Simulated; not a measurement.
# In3, r2SCAN: a self-consistent calculation at fixed positions

Program: an electronic-structure code (development build), plane waves with its own PAW datasets. The cell is a crystal's, with a point defect. It was generated, and needn't be a real material.

## Input

Lengths are in Å, energies in eV and positions fractional. Keys for the starting density, mixing and convergence are left out.

```yaml
crystal:
  lattice:
    - [4.474468, 0.061309, 0.009612]
    - [0.061309, 4.483933, -0.064203]
    - [0.009612, -0.064203, 4.382366]
  atoms:
    - { symbol: In, position: [0.0033, 0.509834, 0.42731] }
    - { symbol: In, position: [0.579301, 0.989751, 0.496098] }
    - { symbol: In, position: [0.565535, 0.509905, 0.958403] }
kpoints:
  mp_grid: { grid: [4, 4, 4], shift: [0.5, 0.5, 0.0] }
magnetization:
  spin_polarized: false
scf:
  occupations: { method: fermi_dirac }
  lower_state_search: "off"
hamiltonian:
  pseudopotentials: { kind: paw }
  xc: r2scan
basis:
  ecutwfc: 500
```

## Result

- Free energy: -16835.0672 eV per cell, -5611.6891 eV per atom (its zero depends on the PAW datasets)
- Energy extrapolated to zero smearing: -16835.0323 eV per cell
- Valence electrons: 39
- k-points at the start of the run: 32
- Spin: not polarised

Electrons near each atom are the smooth valence density's integral over a sphere (radii in Å: In 1.40). The spheres may overlap, only waves up to 11 Å⁻¹ are summed, and the values aren't ionic charges.

| Atom | Electrons |
|---|---|
| In 1 | 11.44 |
| In 2 | 11.43 |
| In 3 | 11.42 |

Long-wave Fourier components of the smooth valence density, as its integral over the cell times exp(-iG·r), in electrons:

| h k l | d, Å | Re | Im |
|---|---|---|---|
| 0 1 0 | 4.481 | -9.83 | 1.85 |
| 1 0 0 | 4.473 | -7.83 | 8.45 |
| 0 0 1 | 4.381 | -9.13 | -2.03 |
| 1 1 0 | 3.210 | -8.04 | 0.34 |
| 0 1 -1 | 3.179 | -8.51 | -1.75 |
| 1 0 1 | 3.138 | -7.83 | -5.75 |
| 1 -1 0 | 3.123 | -7.00 | 1.14 |
| 1 0 -1 | 3.122 | -6.24 | 4.53 |
| 0 1 1 | 3.088 | -8.10 | 0.77 |
| 1 1 -1 | 2.611 | 16.5 | -10.7 |
| 1 -1 1 | 2.572 | 17.7 | -0.81 |
| 1 1 1 | 2.568 | 18.3 | -1.59 |
| 1 -1 -1 | 2.515 | 16.2 | -9.70 |
| 0 2 0 | 2.241 | 16.4 | -0.67 |

This state isn't known to be the ground state.
